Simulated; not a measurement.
# Bi2Au2Sr2, PBE with spin-orbit coupling: a self-consistent calculation at fixed positions

Program: an electronic-structure code (development build), plane waves with its own PAW datasets. The cell is a known structure type with other elements put in, then strained and with its atoms displaced. It was generated, and needn't be a real material.

## Input

Lengths are in Å, energies in eV and positions fractional. Keys for the starting density, mixing and convergence are left out.

```yaml
crystal:
  lattice:
    - [2.343257, 4.119051, 0.003777]
    - [-2.356229, 4.12654, -0.000351]
    - [0.007808, 0.003741, 8.961142]
  atoms:
    - { symbol: Bi, position: [0.340913, 0.334837, 0.750825] }
    - { symbol: Bi, position: [0.67877, 0.635833, 0.244579] }
    - { symbol: Au, position: [0.989101, 0.023831, 0.009863] }
    - { symbol: Au, position: [0.985778, 0.00367, 0.50833] }
    - { symbol: Sr, position: [0.307828, 0.379739, 0.256533] }
    - { symbol: Sr, position: [0.648078, 0.68482, 0.732986] }
kpoints:
  mp_grid: { grid: [5, 5, 2], shift: [0.5, 0.0, 0.0] }
magnetization:
  noncollinear: true
  spin_orbit: true
scf:
  occupations: { method: fermi_dirac, width: 0.0166 }
hamiltonian:
  pseudopotentials: { kind: paw_fr }
  xc: pbe
basis:
  ecutwfc: 420
```

## Result

- Free energy: -58337.0659 eV per cell, -9722.8443 eV per atom (its zero depends on the PAW datasets)
- Energy extrapolated to zero smearing: -58337.0643 eV per cell
- Valence electrons: 88
- k-points at the start of the run: 26
- Spin: spinor wavefunctions, with every site's spin moment under 0.01 μB

Electrons near each atom are the smooth valence density's integral over a sphere (radii in Å: Bi 1.40, Au 1.40, Sr 1.40). The spheres may overlap, only waves up to 11 Å⁻¹ are summed, and the values aren't ionic charges.

| Atom | Electrons |
|---|---|
| Bi 1 | 13.12 |
| Bi 2 | 13.15 |
| Au 3 | 17.66 |
| Au 4 | 17.70 |
| Sr 5 | 8.37 |
| Sr 6 | 8.33 |

Long-wave Fourier components of the smooth valence density, as the integral over the cell of the density times exp(-iG·r), in electrons:

| h k l | d, Å | Re | Im |
|---|---|---|---|
| 0 0 1 | 8.961 | -0.78 | -0.20 |
| 0 0 2 | 4.481 | -5.18 | -4.99 |
| 1 1 0 | 4.123 | 14.9 | -0.12 |
| 0 1 0 | 4.088 | 9.82 | -2.16 |
| 1 0 0 | 4.077 | 13.0 | 2.08 |
| 1 1 1 | 3.747 | -7.22 | -3.31 |
| 1 1 -1 | 3.744 | 7.66 | -0.64 |
| 0 1 -1 | 3.721 | -6.34 | -5.19 |
| 0 1 1 | 3.718 | 6.37 | 1.31 |
| 1 0 1 | 3.714 | 7.22 | -2.88 |
| 1 0 -1 | 3.708 | -6.63 | 2.26 |
| 1 1 2 | 3.035 | 32.5 | -2.48 |
| 1 1 -2 | 3.033 | 36.1 | 1.83 |
| 0 1 -2 | 3.022 | 36.4 | 0.14 |

This state isn't known to be the ground state.
